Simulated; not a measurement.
# S4Cu2Al2, a composed functional: a self-consistent calculation at fixed positions

Program: an electronic-structure code (development build), plane waves with its own PAW datasets. The cell is a known structure type with other elements put in, then strained and with its atoms displaced. It was generated, and needn't be a real material.

## Input

Lengths are in Å, energies in eV and positions fractional. Keys for the starting density, mixing and convergence are left out.

```yaml
crystal:
  lattice:
    - [-0.031782, 5.479964, -0.077141]
    - [5.511309, -0.031782, -0.150078]
    - [2.885673, 2.79909, -5.454911]
  atoms:
    - { symbol: S, position: [0.372337, 0.431112, 0.744797] }
    - { symbol: S, position: [0.617979, 0.128898, 0.263363] }
    - { symbol: S, position: [0.858736, 0.838542, 0.740081] }
    - { symbol: S, position: [0.133365, 0.649414, 0.24732] }
    - { symbol: Cu, position: [0.005039, 0.976652, 0.980213] }
    - { symbol: Cu, position: [0.756875, 0.277633, 0.495311] }
    - { symbol: Al, position: [0.486455, 0.516657, 0.021421] }
    - { symbol: Al, position: [0.274563, 0.746321, 0.497395] }
kpoints:
  mp_grid: { grid: [4, 4, 4], shift: [0.0, 0.5, 0.0] }
magnetization:
  spin_polarized: false
scf:
  occupations: { method: fermi_dirac }
  lower_state_search: "off"
hamiltonian:
  pseudopotentials: { kind: paw }
  xc: { exchange: { rpbe: 0.66, b88: 0.34 }, correlation: vwn5 }
basis:
  ecutwfc: 420
```

## Result

- Free energy: -18131.2110 eV per cell, -2266.4014 eV per atom (its zero depends on the PAW datasets)
- Energy extrapolated to zero smearing: -18131.2110 eV per cell
- Valence electrons: 68
- k-points at the start of the run: 32
- Spin: not polarised

Electrons near each atom are the smooth valence density's integral over a sphere (radii in Å: S 1.32, Cu 1.40, Al 1.40). The spheres may overlap, only waves up to 11 Å⁻¹ are summed, and the values aren't ionic charges.

| Atom | Electrons |
|---|---|
| S 1 | 5.59 |
| S 2 | 5.51 |
| S 3 | 5.57 |
| S 4 | 5.58 |
| Cu 5 | 18.40 |
| Cu 6 | 18.49 |
| Al 7 | 2.38 |
| Al 8 | 2.55 |

Long-wave Fourier components of the smooth valence density, as the integral over the cell of the density times exp(-iG·r), in electrons:

| h k l | d, Å | Re | Im |
|---|---|---|---|
| 0 0 1 | 5.334 | -0.91 | 1.45 |
| 0 1 1 | 5.005 | 15.6 | 18.3 |
| 1 0 1 | 4.931 | 15.2 | -14.3 |
| 1 0 0 | 4.817 | 15.4 | 14.8 |
| 0 1 0 | 4.786 | 11.1 | -10.3 |
| 1 -1 0 | 3.908 | -0.40 | -4.30 |
| 1 1 1 | 3.858 | 0.20 | 5.50 |
| 1 1 2 | 3.217 | 29.7 | -8.93 |
| 1 -1 -1 | 3.180 | 31.4 | -14.6 |
| 1 -1 1 | 3.125 | 29.3 | 12.8 |
| 0 1 2 | 3.064 | 13.0 | -9.38 |
| 1 1 0 | 3.043 | 30.4 | 9.10 |
| 1 0 2 | 3.022 | 13.7 | 17.1 |
| 1 0 -1 | 2.944 | 13.5 | -16.6 |

This state isn't known to be the ground state.
